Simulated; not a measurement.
# Y6MoSb2, r2SCAN: a self-consistent calculation at fixed positions

Program: an electronic-structure code (development build), plane waves with its own PAW datasets. The cell is a known structure type with other elements put in, then strained and with its atoms displaced. It was generated, and needn't be a real material.

## Input

Lengths are in Å, energies in eV and positions fractional. Keys for the starting density, mixing and convergence are left out.

```yaml
crystal:
  lattice:
    - [8.17427, 0.026236, 0.003839]
    - [-4.064414, 7.100759, 0.021804]
    - [0.001973, 0.01408, 4.192243]
  atoms:
    - { symbol: "Y", position: [0.220151, 0.999944, 0.974892] }
    - { symbol: "Y", position: [0.754806, 0.765686, 0.008488] }
    - { symbol: "Y", position: [0.991178, 0.23514, 0.986502] }
    - { symbol: "Y", position: [0.615946, 0.031744, 0.475149] }
    - { symbol: "Y", position: [0.412543, 0.407884, 0.495902] }
    - { symbol: "Y", position: [0.987724, 0.560668, 0.491569] }
    - { symbol: Mo, position: [0.025637, 0.997597, 0.483563] }
    - { symbol: Sb, position: [0.331144, 0.645542, 0.006806] }
    - { symbol: Sb, position: [0.660359, 0.329275, 0.994435] }
kpoints:
  mp_grid: { grid: [3, 3, 4], shift: [0.5, 0.5, 0.0] }
magnetization:
  spin_polarized: false
scf:
  occupations: { method: fermi_dirac }
  lower_state_search: "off"
hamiltonian:
  pseudopotentials: { kind: paw }
  xc: r2scan
basis:
  ecutwfc: 500
```

## Result

- Free energy: -41128.9738 eV per cell, -4569.8860 eV per atom (its zero depends on the PAW datasets)
- Energy extrapolated to zero smearing: -41128.8553 eV per cell
- Valence electrons: 110
- k-points at the start of the run: 19
- Spin: not polarised

Electrons near each atom are the smooth valence density's integral over a sphere (radii in Å: Y 1.40, Mo 1.40, Sb 1.40). The spheres may overlap, only waves up to 11 Å⁻¹ are summed, and the values aren't ionic charges.

| Atom | Electrons |
|---|---|
| Y 1 | 9.12 |
| Y 2 | 8.94 |
| Y 3 | 9.00 |
| Y 4 | 8.81 |
| Y 5 | 8.83 |
| Y 6 | 8.79 |
| Mo 7 | 12.78 |
| Sb 8 | 13.28 |
| Sb 9 | 13.36 |

Long-wave Fourier components of the smooth valence density, as its integral over the cell times exp(-iG·r), in electrons:

| h k l | d, Å | Re | Im |
|---|---|---|---|
| 0 1 0 | 7.114 | 1.83 | -4.49 |
| 1 0 0 | 7.107 | 4.52 | 0.35 |
| 1 -1 0 | 7.068 | 4.94 | -0.44 |
| 0 0 1 | 4.192 | 12.2 | -1.49 |
| 1 1 0 | 4.114 | 19.6 | 1.97 |
| 1 -2 0 | 4.091 | 19.5 | -6.27 |
| 2 -1 0 | 4.087 | 14.7 | -6.19 |
| 0 1 1 | 3.622 | -6.40 | 1.01 |
| 1 0 1 | 3.617 | -7.14 | 0.71 |
| 1 -1 -1 | 3.610 | -6.99 | 2.59 |
| 1 0 -1 | 3.604 | -9.16 | 0.06 |
| 1 -1 1 | 3.602 | -4.28 | 2.44 |
| 0 1 -1 | 3.601 | -9.12 | 1.70 |
| 0 2 0 | 3.557 | 7.53 | -2.04 |

This state isn't known to be the ground state.
